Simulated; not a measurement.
# In2Si2O7, a composed functional: a self-consistent calculation at fixed positions

Program: an electronic-structure code (development build), plane waves with its own PAW datasets. The cell matches entry 8101227 of the Crystallography Open Database, at 1.045 times its volume per atom.

## Input

Lengths are in Å, energies in eV and positions fractional. Keys for the starting density, mixing and convergence are left out.

```yaml
crystal:
  lattice:
    - [3.361954, 4.365568, 0.0]
    - [3.361954, -4.365568, 0.0]
    - [1.069615, 0.0, -4.655257]
  atoms:
    - { symbol: In, position: [0.30771, 0.69229, 0.0] }
    - { symbol: In, position: [0.69229, 0.30771, 0.0] }
    - { symbol: Si, position: [0.2203, 0.2203, 0.5899] }
    - { symbol: Si, position: [0.7797, 0.7797, 0.4101] }
    - { symbol: O, position: [0.0, 0.0, 0.5] }
    - { symbol: O, position: [0.3902, 0.3902, 0.2823] }
    - { symbol: O, position: [0.6098, 0.6098, 0.7177] }
    - { symbol: O, position: [0.3912, 0.0784, 0.7817] }
    - { symbol: O, position: [0.9216, 0.6088, 0.2183] }
    - { symbol: O, position: [0.6088, 0.9216, 0.2183] }
    - { symbol: O, position: [0.0784, 0.3912, 0.7817] }
kpoints:
  mp_grid: { grid: [4, 4, 4], shift: [0.0, 0.0, 0.5] }
magnetization:
  spin_polarized: false
scf:
  occupations: { method: fermi_dirac }
  lower_state_search: "off"
hamiltonian:
  pseudopotentials: { kind: paw }
  xc: { exchange: r2scan, correlation: pbe }
basis:
  ecutwfc: 500
```

## Result

- Free energy: -16491.4023 eV per cell, -1499.2184 eV per atom (its zero depends on the PAW datasets)
- Energy extrapolated to zero smearing: -16491.4023 eV per cell
- Valence electrons: 76
- k-points at the start of the run: 20
- Spin: not polarised

Electrons near each atom are the smooth valence density's integral over a sphere (radii in Å: In 1.40, Si 1.40, O 0.95). The spheres may overlap, only waves up to 11 Å⁻¹ are summed, and the values aren't ionic charges.

| Atom | Electrons |
|---|---|
| In 1 | 11.42 |
| In 2 | 11.42 |
| Si 3 | 6.81 |
| Si 4 | 6.81 |
| O 5 | 6.02 |
| O 6 | 5.90 |
| O 7 | 5.90 |
| O 8 | 5.86 |
| O 9 | 5.86 |
| O 10 | 5.86 |
| O 11 | 5.86 |

Long-wave Fourier components of the smooth valence density, as its integral over the cell times exp(-iG·r), in electrons:

| h k l | d, Å | Re | Im |
|---|---|---|---|
| 0 1 0 | 5.241 | -8.31 | 0.00 |
| 1 0 0 | 5.241 | -8.31 | 0.00 |
| 0 0 1 | 4.655 | 12.9 | 0.00 |
| 1 -1 0 | 4.366 | -2.60 | 0.00 |
| 0 1 1 | 3.839 | -3.80 | 0.00 |
| 1 0 1 | 3.839 | -3.80 | 0.00 |
| 1 1 0 | 3.277 | 1.60 | 0.00 |
| 0 1 -1 | 3.207 | -14.4 | 0.00 |
| 1 0 -1 | 3.207 | -14.4 | 0.00 |
| 1 -1 1 | 3.184 | -21.5 | 0.00 |
| 1 -1 -1 | 3.184 | -21.5 | 0.00 |
| 1 1 1 | 3.016 | 20.5 | 0.00 |
| 1 -2 0 | 2.660 | 8.38 | 0.00 |
| 2 -1 0 | 2.660 | 8.38 | 0.00 |

This state isn't known to be the ground state.
